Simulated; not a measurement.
# Fe6Sb2Te6, r2SCAN: a self-consistent calculation at fixed positions

Program: an electronic-structure code (development build), plane waves with its own PAW datasets. The cell is a known structure type with other elements put in, at an estimated volume. It was generated, and needn't be a real material.

## Input

Lengths are in Å, energies in eV and positions fractional. Keys for the starting density, mixing and convergence are left out.

```yaml
crystal:
  lattice:
    - [9.21204, 0.0, 0.0]
    - [-4.60602, 7.977864, 0.0]
    - [0.0, 0.0, 4.16069]
  atoms:
    - { symbol: Fe, position: [0.1701, 0.1493, 0.25] }
    - { symbol: Fe, position: [0.0208, 0.1701, 0.75] }
    - { symbol: Fe, position: [0.8507, 0.0208, 0.25] }
    - { symbol: Fe, position: [0.8299, 0.8507, 0.75] }
    - { symbol: Fe, position: [0.9792, 0.8299, 0.25] }
    - { symbol: Fe, position: [0.1493, 0.9792, 0.75] }
    - { symbol: Sb, position: [0.6667, 0.3333, 0.25] }
    - { symbol: Sb, position: [0.3334, 0.6667, 0.75] }
    - { symbol: Te, position: [0.0462, 0.357, 0.25] }
    - { symbol: Te, position: [0.6892, 0.0462, 0.75] }
    - { symbol: Te, position: [0.643, 0.6892, 0.25] }
    - { symbol: Te, position: [0.9538, 0.643, 0.75] }
    - { symbol: Te, position: [0.3108, 0.9538, 0.25] }
    - { symbol: Te, position: [0.357, 0.3108, 0.75] }
kpoints:
  mp_grid: { grid: [3, 3, 4], shift: [0.0, 0.0, 0.0] }
magnetization:
  spin_polarized: false
scf:
  occupations: { method: gaussian, width: 0.2631 }
  lower_state_search: "off"
hamiltonian:
  pseudopotentials: { kind: paw }
  xc: r2scan
basis:
  ecutwfc: 500
```

## Result

- Free energy: -81876.4898 eV per cell, -5848.3207 eV per atom (its zero depends on the PAW datasets)
- Energy extrapolated to zero smearing: -81876.0870 eV per cell
- Valence electrons: 222
- k-points at the start of the run: 15
- Spin: not polarised

Electrons near each atom are the smooth valence density's integral over a sphere (radii in Å: Fe 1.40, Sb 1.40, Te 1.40). The spheres may overlap, only waves up to 11 Å⁻¹ are summed, and the values aren't ionic charges.

| Atom | Electrons |
|---|---|
| Fe 1 | 15.94 |
| Fe 2 | 15.94 |
| Fe 3 | 15.94 |
| Fe 4 | 15.94 |
| Fe 5 | 15.94 |
| Fe 6 | 15.94 |
| Sb 7 | 12.85 |
| Sb 8 | 12.85 |
| Te 9 | 14.12 |
| Te 10 | 14.12 |
| Te 11 | 14.12 |
| Te 12 | 14.12 |
| Te 13 | 14.12 |
| Te 14 | 14.12 |

Long-wave Fourier components of the smooth valence density, as its integral over the cell times exp(-iG·r), in electrons:

| h k l | d, Å | Re | Im |
|---|---|---|---|
| 0 1 0 | 7.978 | 47.8 | 0.00 |
| 1 0 0 | 7.978 | 47.8 | 0.00 |
| 1 -1 0 | 7.978 | 47.8 | 0.00 |
| 1 1 0 | 4.606 | 5.74 | -0.01 |
| 1 -2 0 | 4.606 | 5.74 | -0.01 |
| 2 -1 0 | 4.606 | 5.74 | -0.01 |
| 0 2 0 | 3.989 | -9.84 | 0.00 |
| 2 0 0 | 3.989 | -9.82 | 0.01 |
| 2 -2 0 | 3.989 | -9.82 | 0.01 |
| 0 1 1 | 3.689 | -9.80 | 0.00 |
| 0 1 -1 | 3.689 | 9.80 | 0.00 |
| 1 0 1 | 3.689 | 9.80 | -0.01 |
| 1 0 -1 | 3.689 | -9.80 | 0.01 |
| 1 -1 1 | 3.689 | -9.80 | 0.01 |

This state isn't known to be the ground state.
